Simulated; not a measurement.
# Se8Sn2Sc3Na, r2SCAN: a self-consistent calculation at fixed positions

Program: an electronic-structure code (development build), plane waves with its own PAW datasets. The cell is a known structure type with other elements put in, then strained and with its atoms displaced. It was generated, and needn't be a real material.

## Input

Lengths are in Å, energies in eV and positions fractional. Keys for the starting density, mixing and convergence are left out.

```yaml
crystal:
  lattice:
    - [8.058835, 0.058464, 0.033231]
    - [-3.978786, 7.043844, 0.064119]
    - [0.026783, 0.075135, 6.401763]
  atoms:
    - { symbol: Se, position: [0.320006, 0.662351, 0.780357] }
    - { symbol: Se, position: [0.680101, 0.334854, 0.243079] }
    - { symbol: Se, position: [0.656374, 0.827165, 0.233189] }
    - { symbol: Se, position: [0.17196, 0.82943, 0.227699] }
    - { symbol: Se, position: [0.179226, 0.369678, 0.228205] }
    - { symbol: Se, position: [0.825605, 0.664028, 0.761896] }
    - { symbol: Se, position: [0.809816, 0.164015, 0.77434] }
    - { symbol: Se, position: [0.33934, 0.167001, 0.765907] }
    - { symbol: Sn, position: [0.329083, 0.667845, 0.38237] }
    - { symbol: Sn, position: [0.653513, 0.340505, 0.615736] }
    - { symbol: Sc, position: [0.509227, 0.018277, 0.9885] }
    - { symbol: Sc, position: [0.992113, 0.492793, 0.982911] }
    - { symbol: Sc, position: [0.496984, 0.497871, 0.985843] }
    - { symbol: Na, position: [0.998828, 0.991001, 0.483687] }
kpoints:
  mp_grid: { grid: [3, 3, 3], shift: [0.0, 0.5, 0.0] }
magnetization:
  spin_polarized: false
scf:
  occupations: { method: cold, width: 0.2458 }
  lower_state_search: "off"
hamiltonian:
  pseudopotentials: { kind: paw }
  xc: r2scan
basis:
  ecutwfc: 500
```

## Result

- Free energy: -63828.6528 eV per cell, -4559.1895 eV per atom (its zero depends on the PAW datasets)
- Energy extrapolated to zero smearing: -63828.6466 eV per cell
- Valence electrons: 198
- k-points at the start of the run: 14
- Spin: not polarised

Electrons near each atom are the smooth valence density's integral over a sphere (radii in Å: Se 1.40, Sn 1.40, Sc 1.40, Na 1.40). The spheres may overlap, only waves up to 11 Å⁻¹ are summed, and the values aren't ionic charges.

| Atom | Electrons |
|---|---|
| Se 1 | 15.21 |
| Se 2 | 15.23 |
| Se 3 | 15.13 |
| Se 4 | 15.18 |
| Se 5 | 15.28 |
| Se 6 | 15.15 |
| Se 7 | 15.21 |
| Se 8 | 15.22 |
| Sn 9 | 12.55 |
| Sn 10 | 12.56 |
| Sc 11 | 9.52 |
| Sc 12 | 9.51 |
| Sc 13 | 9.44 |
| Na 14 | 8.24 |

Long-wave Fourier components of the smooth valence density, as its integral over the cell times exp(-iG·r), in electrons:

| h k l | d, Å | Re | Im |
|---|---|---|---|
| 0 1 0 | 7.071 | -18.1 | 1.50 |
| 1 0 0 | 7.045 | -17.4 | 0.54 |
| 1 -1 0 | 6.959 | -18.9 | -1.19 |
| 0 0 1 | 6.400 | 15.7 | 1.31 |
| 0 1 1 | 4.801 | 7.23 | 0.05 |
| 1 0 1 | 4.782 | -21.5 | -3.68 |
| 1 -1 -1 | 4.721 | -26.5 | 2.03 |
| 1 -1 1 | 4.700 | 6.14 | 4.38 |
| 1 0 -1 | 4.694 | 6.23 | 1.28 |
| 0 1 -1 | 4.692 | -22.8 | -1.78 |
| 1 1 0 | 4.095 | 20.1 | 6.36 |
| 1 -2 0 | 4.044 | 20.4 | -6.64 |
| 2 -1 0 | 4.029 | 19.5 | 0.86 |
| 0 2 0 | 3.535 | -23.4 | 0.66 |

This state isn't known to be the ground state.
